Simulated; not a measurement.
# Hg2Nd2Cs2Se6, PBE: a self-consistent calculation at fixed positions

Program: an electronic-structure code (development build), plane waves with its own PAW datasets. The cell is strained, with displaced atoms. It was generated, and needn't be a real material.

## Input

Lengths are in Å, energies in eV and positions fractional. Keys for the starting density, mixing and convergence are left out.

```yaml
crystal:
  lattice:
    - [4.363215, -0.001278, -0.031462]
    - [2.183941, -7.979078, -0.042876]
    - [0.081551, -0.038533, -11.27785]
  atoms:
    - { symbol: Hg, position: [0.487144, 0.073428, 0.762598] }
    - { symbol: Hg, position: [0.522216, 0.88927, 0.274988] }
    - { symbol: Nd, position: [0.017948, 0.993256, 0.011547] }
    - { symbol: Nd, position: [0.994219, 0.993711, 0.491464] }
    - { symbol: Cs, position: [0.740911, 0.49981, 0.723491] }
    - { symbol: Cs, position: [0.191726, 0.491999, 0.244231] }
    - { symbol: Se, position: [0.425882, 0.270149, 0.966786] }
    - { symbol: Se, position: [0.643681, 0.771956, 0.46609] }
    - { symbol: Se, position: [0.614504, 0.769339, 0.041559] }
    - { symbol: Se, position: [0.302875, 0.258215, 0.560057] }
    - { symbol: Se, position: [0.036992, 0.875454, 0.74351] }
    - { symbol: Se, position: [0.005901, 0.12194, 0.24629] }
kpoints:
  mp_grid: { grid: [4, 3, 2], shift: [0.0, 0.5, 0.5] }
magnetization:
  spin_polarized: false
scf:
  occupations: { method: fermi_dirac }
  lower_state_search: "off"
hamiltonian:
  pseudopotentials: { kind: paw }
  xc: pbe
basis:
  ecutwfc: 420
```

## Result

- Free energy: -86454.9619 eV per cell, -7204.5802 eV per atom (its zero depends on the PAW datasets)
- Energy extrapolated to zero smearing: -86454.2928 eV per cell
- Valence electrons: 182
- k-points at the start of the run: 12
- Spin: not polarised

Electrons near each atom are the smooth valence density's integral over a sphere (radii in Å: Hg 1.40, Nd 1.40, Cs 1.40, Se 1.40). The spheres may overlap, only waves up to 11 Å⁻¹ are summed, and the values aren't ionic charges.

| Atom | Electrons |
|---|---|
| Hg 1 | 18.58 |
| Hg 2 | 18.72 |
| Nd 3 | 11.48 |
| Nd 4 | 11.53 |
| Cs 5 | 6.71 |
| Cs 6 | 6.69 |
| Se 7 | 14.92 |
| Se 8 | 15.24 |
| Se 9 | 15.03 |
| Se 10 | 14.98 |
| Se 11 | 15.06 |
| Se 12 | 15.09 |

Long-wave Fourier components of the smooth valence density, as its integral over the cell times exp(-iG·r), in electrons:

| h k l | d, Å | Re | Im |
|---|---|---|---|
| 0 0 1 | 11.277 | -2.21 | 0.13 |
| 0 1 0 | 7.978 | 63.1 | 4.16 |
| 0 1 1 | 6.534 | 12.2 | -4.51 |
| 0 1 -1 | 6.492 | -15.3 | -3.01 |
| 0 0 2 | 5.638 | -3.66 | -1.96 |
| 0 1 2 | 4.619 | -18.8 | 6.21 |
| 0 1 -2 | 4.590 | -10.1 | -6.49 |
| 1 1 0 | 4.209 | -28.4 | -3.41 |
| 1 0 0 | 4.208 | -19.2 | -2.36 |
| 0 2 0 | 3.989 | -10.7 | 15.7 |
| 1 1 1 | 3.964 | -19.3 | 7.53 |
| 1 0 1 | 3.958 | -1.16 | -1.90 |
| 1 0 -1 | 3.927 | -14.5 | 4.80 |
| 1 1 -1 | 3.923 | 36.9 | 4.91 |

This state isn't known to be the ground state.
